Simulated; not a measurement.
# Y4I4Br4, PBE: a self-consistent calculation at fixed positions

Program: an electronic-structure code (development build), plane waves with its own PAW datasets. The cell is a known structure type with other elements put in, then strained and with its atoms displaced. It was generated, and needn't be a real material.

## Input

Lengths are in Å, energies in eV and positions fractional. Keys for the starting density, mixing and convergence are left out.

```yaml
crystal:
  lattice:
    - [8.592098, -0.071978, 0.120386]
    - [-0.040754, 4.737987, 0.082579]
    - [0.140901, 0.170702, 9.989921]
  atoms:
    - { symbol: "Y", position: [0.727617, 0.780344, 0.358401] }
    - { symbol: "Y", position: [0.806668, 0.216611, 0.863697] }
    - { symbol: "Y", position: [0.191704, 0.739822, 0.115568] }
    - { symbol: "Y", position: [0.260669, 0.196557, 0.62178] }
    - { symbol: I, position: [0.025687, 0.270396, 0.323079] }
    - { symbol: I, position: [0.46588, 0.791986, 0.8081] }
    - { symbol: I, position: [0.52003, 0.251038, 0.162094] }
    - { symbol: I, position: [0.96964, 0.789308, 0.667772] }
    - { symbol: Br, position: [0.648277, 0.246662, 0.562766] }
    - { symbol: Br, position: [0.846242, 0.787263, 0.035103] }
    - { symbol: Br, position: [0.168739, 0.254173, 0.933873] }
    - { symbol: Br, position: [0.357784, 0.761787, 0.433499] }
kpoints:
  mp_grid: { grid: [2, 4, 2], shift: [0.5, 0.5, 0.0] }
magnetization:
  spin_polarized: false
scf:
  occupations: { method: cold, width: 0.02 }
  lower_state_search: "off"
hamiltonian:
  pseudopotentials: { kind: paw }
  xc: pbe
basis:
  ecutwfc: 420
```

## Result

- Free energy: -56591.5144 eV per cell, -4715.9595 eV per atom (its zero depends on the PAW datasets)
- Energy extrapolated to zero smearing: -56591.5136 eV per cell
- Valence electrons: 140
- k-points at the start of the run: 8
- Spin: not polarised

Electrons near each atom are the smooth valence density's integral over a sphere (radii in Å: Y 1.40, I 1.40, Br 1.40). The spheres may overlap, only waves up to 11 Å⁻¹ are summed, and the values aren't ionic charges.

| Atom | Electrons |
|---|---|
| Y 1 | 8.67 |
| Y 2 | 8.79 |
| Y 3 | 8.72 |
| Y 4 | 8.72 |
| I 5 | 15.07 |
| I 6 | 15.08 |
| I 7 | 15.06 |
| I 8 | 15.10 |
| Br 9 | 6.06 |
| Br 10 | 6.14 |
| Br 11 | 6.10 |
| Br 12 | 6.07 |

Long-wave Fourier components of the smooth valence density, as its integral over the cell times exp(-iG·r), in electrons:

| h k l | d, Å | Re | Im |
|---|---|---|---|
| 0 0 1 | 9.982 | -0.03 | 2.06 |
| 1 0 0 | 8.588 | 3.74 | -1.13 |
| 1 0 1 | 6.604 | -8.30 | -0.66 |
| 1 0 -1 | 6.420 | -9.48 | -0.40 |
| 0 0 2 | 4.991 | -18.4 | -2.46 |
| 0 1 0 | 4.735 | 11.7 | -0.48 |
| 1 0 2 | 4.370 | -9.53 | 0.79 |
| 0 1 1 | 4.337 | -19.6 | 7.80 |
| 2 0 0 | 4.294 | 17.7 | 2.21 |
| 1 0 -2 | 4.263 | 11.4 | -3.29 |
| 0 1 -1 | 4.222 | 17.4 | -10.5 |
| 1 -1 0 | 4.178 | -0.49 | 1.70 |
| 1 1 0 | 4.116 | -2.35 | 1.71 |
| 2 0 1 | 3.986 | -18.2 | -0.77 |

This state isn't known to be the ground state.
